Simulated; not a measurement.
# K4Te3Cl, a composed functional: a self-consistent calculation at fixed positions

Program: an electronic-structure code (development build), plane waves with its own PAW datasets. The cell is a known structure type with other elements put in, at an estimated volume, with no exact symmetry. It was generated, and needn't be a real material.

## Input

Lengths are in Å, energies in eV and positions fractional. Keys for the starting density, mixing and convergence are left out.

```yaml
crystal:
  lattice:
    - [6.62435059, -0.11108867, 0.13003754]
    - [-0.11108867, 6.99816724, 0.20813558]
    - [0.13003754, 0.20813558, 6.75838108]
  atoms:
    - { symbol: K, position: [0.020469, 0.048936, 0.918572] }
    - { symbol: K, position: [0.571206, 0.457742, 0.04591] }
    - { symbol: K, position: [0.532826, 0.968257, 0.520665] }
    - { symbol: K, position: [0.032437, 0.531217, 0.533841] }
    - { symbol: Te, position: [0.980412, 0.464221, 0.005745] }
    - { symbol: Te, position: [0.014497, 0.07752, 0.507222] }
    - { symbol: Te, position: [0.495272, 0.008925, 0.02542] }
    - { symbol: Cl, position: [0.460971, 0.471381, 0.457103] }
kpoints:
  mp_grid: { grid: [3, 3, 3], shift: [0.5, 0.5, 0.5] }
magnetization:
  spin_polarized: false
scf:
  occupations: { method: fermi_dirac, width: 0.0327 }
  lower_state_search: "off"
hamiltonian:
  pseudopotentials: { kind: paw }
  xc: { exchange: { b88: 0.81, pbe: 0.19 }, correlation: pbe }
basis:
  ecutwfc: 420
```

## Result

- Free energy: -28243.6391 eV per cell, -3530.4549 eV per atom (its zero depends on the PAW datasets)
- Energy extrapolated to zero smearing: -28243.6120 eV per cell
- Valence electrons: 91
- k-points at the start of the run: 14
- Spin: not polarised

Electrons near each atom are the smooth valence density's integral over a sphere (radii in Å: K 1.40, Te 1.40, Cl 1.28). The spheres may overlap, only waves up to 11 Å⁻¹ are summed, and the values aren't ionic charges.

| Atom | Electrons |
|---|---|
| K 1 | 7.96 |
| K 2 | 7.95 |
| K 3 | 7.85 |
| K 4 | 7.87 |
| Te 5 | 14.11 |
| Te 6 | 14.08 |
| Te 7 | 14.05 |
| Cl 8 | 6.21 |

Long-wave Fourier components of the smooth valence density, as its integral over the cell times exp(-iG·r), in electrons:

| h k l | d, Å | Re | Im |
|---|---|---|---|
| 0 1 0 | 6.985 | 6.68 | -13.3 |
| 0 0 1 | 6.745 | 6.93 | 0.36 |
| 1 0 0 | 6.618 | 8.61 | 0.84 |
| 0 1 1 | 5.008 | -6.79 | 2.21 |
| 1 -1 0 | 4.889 | -9.41 | 5.04 |
| 1 0 1 | 4.822 | -6.26 | 15.0 |
| 1 1 0 | 4.724 | -9.19 | -10.0 |
| 0 1 -1 | 4.710 | -6.49 | -7.65 |
| 1 0 -1 | 4.631 | -8.33 | -3.48 |
| 1 1 1 | 4.004 | -12.7 | -4.62 |
| 1 -1 -1 | 3.984 | -14.5 | -11.0 |
| 1 -1 1 | 3.934 | -18.9 | -8.91 |
| 1 1 -1 | 3.747 | -14.4 | -5.33 |
| 0 2 0 | 3.493 | 50.2 | -4.12 |

This state isn't known to be the ground state.
